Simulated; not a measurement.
# PrKS2IYbBi2O4, r2SCAN: a self-consistent calculation at fixed positions

Program: an electronic-structure code (development build), plane waves with its own PAW datasets. The cell is a stack of two films. It was generated, and needn't be a real material.

## Input

Lengths are in Å, energies in eV and positions fractional. Keys for the starting density, mixing and convergence are left out.

```yaml
crystal:
  lattice:
    - [4.121208, 0.019899, 0.041177]
    - [-0.045152, -9.045609, -0.013722]
    - [0.076904, 0.011295, 7.651219]
  atoms:
    - { symbol: Pr, position: [0.462439, 0.109803, 0.222785] }
    - { symbol: K, position: [0.461392, 0.594857, 0.214654] }
    - { symbol: S, position: [0.937404, 0.874608, 0.171917] }
    - { symbol: S, position: [0.982533, 0.339085, 0.238941] }
    - { symbol: I, position: [0.677399, 0.436739, 0.627539] }
    - { symbol: Yb, position: [0.720062, 0.958243, 0.60227] }
    - { symbol: Bi, position: [0.221295, 0.202299, 0.875534] }
    - { symbol: Bi, position: [0.241683, 0.697531, 0.888449] }
    - { symbol: O, position: [0.710531, 0.094676, 0.871929] }
    - { symbol: O, position: [0.21363, 0.081227, 0.619883] }
    - { symbol: O, position: [0.744091, 0.813991, 0.866992] }
    - { symbol: O, position: [0.254821, 0.802264, 0.602637] }
kpoints:
  mp_grid: { grid: [5, 2, 3], shift: [0.0, 0.5, 0.5] }
magnetization:
  spin_polarized: false
scf:
  occupations: { method: gaussian, width: 0.0105 }
  lower_state_search: standard
hamiltonian:
  pseudopotentials: { kind: paw }
  xc: r2scan
basis:
  ecutwfc: 500
```

## Result

- Free energy: -58736.0733 eV per cell, -4894.6728 eV per atom (its zero depends on the PAW datasets)
- Energy extrapolated to zero smearing: -58736.0712 eV per cell
- Valence electrons: 129
- k-points at the start of the run: 15
- Spin: not polarised

Electrons near each atom are the smooth valence density's integral over a sphere (radii in Å: Pr 1.40, K 1.40, S 1.32, I 1.40, Yb 1.40, Bi 1.40, O 0.95). The spheres may overlap, only waves up to 11 Å⁻¹ are summed, and the values aren't ionic charges.

| Atom | Electrons |
|---|---|
| Pr 1 | 10.30 |
| K 2 | 7.88 |
| S 3 | 5.21 |
| S 4 | 5.26 |
| I 5 | 15.06 |
| Yb 6 | 21.93 |
| Bi 7 | 12.69 |
| Bi 8 | 12.59 |
| O 9 | 5.62 |
| O 10 | 5.61 |
| O 11 | 5.57 |
| O 12 | 5.51 |

Long-wave Fourier components of the smooth valence density, as its integral over the cell times exp(-iG·r), in electrons:

| h k l | d, Å | Re | Im |
|---|---|---|---|
| 0 1 0 | 9.045 | 24.0 | 0.91 |
| 0 0 1 | 7.650 | -3.65 | 29.7 |
| 0 1 -1 | 5.849 | -1.58 | -9.84 |
| 0 1 1 | 5.833 | -10.9 | 10.2 |
| 0 2 0 | 4.523 | 7.71 | -2.05 |
| 1 0 0 | 4.120 | -13.2 | 8.32 |
| 0 2 -1 | 3.898 | -21.3 | -24.1 |
| 0 2 1 | 3.888 | -37.9 | -21.3 |
| 0 0 2 | 3.825 | -10.6 | -19.5 |
| 1 -1 0 | 3.764 | 2.57 | 8.36 |
| 1 1 0 | 3.736 | 0.70 | 8.83 |
| 1 0 1 | 3.658 | -2.70 | -19.5 |
| 1 0 -1 | 3.598 | 13.6 | -21.6 |
| 0 1 -2 | 3.527 | 2.85 | 13.9 |

This state isn't known to be the ground state.
